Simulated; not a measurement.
# B4Fe4O12, PBE +U: a self-consistent calculation at fixed positions

Program: an electronic-structure code (development build), plane waves with its own PAW datasets. The cell matches entry 1511131 of the Crystallography Open Database, at 0.970 times its volume per atom.

## Input

Lengths are in Å, energies in eV and positions fractional. Keys for the starting density, mixing and convergence are left out.

```yaml
crystal:
  lattice:
    - [2.28962262, 1.32191307, 4.78217331]
    - [-2.28962262, 1.32191307, 4.78217331]
    - [0.0, -5.28765229, 9.56434661]
  atoms:
    - { symbol: B, position: [0.25, 0.25, 0.125] }
    - { symbol: B, position: [0.25, 0.25, 0.625] }
    - { symbol: B, position: [0.75, 0.75, 0.375] }
    - { symbol: B, position: [0.75, 0.75, 0.875] }
    - { symbol: Fe, position: [0.0, 0.0, 0.0] }
    - { symbol: Fe, position: [0.0, 0.0, 0.5] }
    - { symbol: Fe, position: [0.5, 0.5, 0.25] }
    - { symbol: Fe, position: [0.5, 0.5, 0.75] }
    - { symbol: O, position: [0.5481, 0.9519, 0.125] }
    - { symbol: O, position: [0.5481, 0.9519, 0.625] }
    - { symbol: O, position: [0.25, 0.5481, 0.47595] }
    - { symbol: O, position: [0.25, 0.5481, 0.97595] }
    - { symbol: O, position: [0.9519, 0.25, 0.27405] }
    - { symbol: O, position: [0.9519, 0.25, 0.77405] }
    - { symbol: O, position: [0.4519, 0.0481, 0.375] }
    - { symbol: O, position: [0.4519, 0.0481, 0.875] }
    - { symbol: O, position: [0.75, 0.4519, 0.02405] }
    - { symbol: O, position: [0.75, 0.4519, 0.52405] }
    - { symbol: O, position: [0.0481, 0.75, 0.22595] }
    - { symbol: O, position: [0.0481, 0.75, 0.72595] }
kpoints:
  mp_grid: { grid: [5, 5, 3], shift: [0.0, 0.0, 0.0] }
magnetization:
  spin_polarized: true
scf:
  occupations: { method: fermi_dirac }
hamiltonian:
  pseudopotentials: { kind: paw }
  xc: pbe
  hubbard:
    projectors: all-electron-ortho-atomic
    sites: [{ species: Fe, l: d, u_eff: 2.71 }]
basis:
  ecutwfc: 420
```

## Result

- Free energy: -25356.1489 eV per cell, -1267.8074 eV per atom (its zero depends on the PAW datasets)
- Energy extrapolated to zero smearing: -25356.1488 eV per cell
- Valence electrons: 148
- k-points at the start of the run: 38 (the crystal's symmetry wasn't imposed)
- Spin: collinear
- Total spin moment of the cell: about 0.0 μB

Electrons near each atom are the smooth valence density's integral over a sphere (radii in Å: B 1.15, Fe 1.40, O 0.95). The spheres may overlap, only waves up to 11 Å⁻¹ are summed, and the values aren't ionic charges. The spin moments are the program's own, from other spheres that don't overlap.

| Atom | Electrons | Spin moment, μB |
|---|---|---|
| B 1 | 5.48 | 0.00 |
| B 2 | 5.48 | 0.00 |
| B 3 | 5.48 | 0.00 |
| B 4 | 5.48 | 0.00 |
| Fe 5 | 15.78 | 3.87 |
| Fe 6 | 15.78 | 3.87 |
| Fe 7 | 15.78 | -3.87 |
| Fe 8 | 15.78 | -3.87 |
| O 9 | 5.93 | 0.00 |
| O 10 | 5.93 | 0.00 |
| O 11 | 5.93 | 0.00 |
| O 12 | 5.93 | 0.00 |
| O 13 | 5.93 | 0.00 |
| O 14 | 5.93 | 0.00 |
| O 15 | 5.93 | 0.00 |
| O 16 | 5.93 | 0.00 |
| O 17 | 5.93 | 0.00 |
| O 18 | 5.93 | 0.00 |
| O 19 | 5.93 | 0.00 |
| O 20 | 5.93 | 0.00 |

Long-wave Fourier components of the smooth valence density, as its integral over the cell times exp(-iG·r), in electrons:

| h k l | d, Å | Re | Im |
|---|---|---|---|
| 0 1 2 | 3.471 | 34.2 | 0.00 |
| 1 0 2 | 3.471 | 34.2 | 0.00 |
| 1 1 0 | 3.471 | 34.2 | 0.00 |
| 1 2 2 | 2.660 | 52.0 | 0.00 |
| 2 1 2 | 2.660 | 52.0 | 0.00 |
| 1 1 4 | 2.660 | 52.0 | 0.00 |
| 2 2 4 | 2.391 | -9.97 | 0.00 |
| 1 -1 0 | 2.290 | 19.7 | 0.00 |
| 0 1 -2 | 2.290 | 19.7 | 0.00 |
| 1 0 -2 | 2.290 | 19.7 | 0.00 |
| 0 2 2 | 2.065 | 31.7 | 0.00 |
| 2 0 2 | 2.065 | -31.7 | 0.00 |
| 1 2 0 | 2.065 | -31.7 | 0.00 |
| 2 1 0 | 2.065 | 31.7 | 0.00 |

This state isn't known to be the ground state.
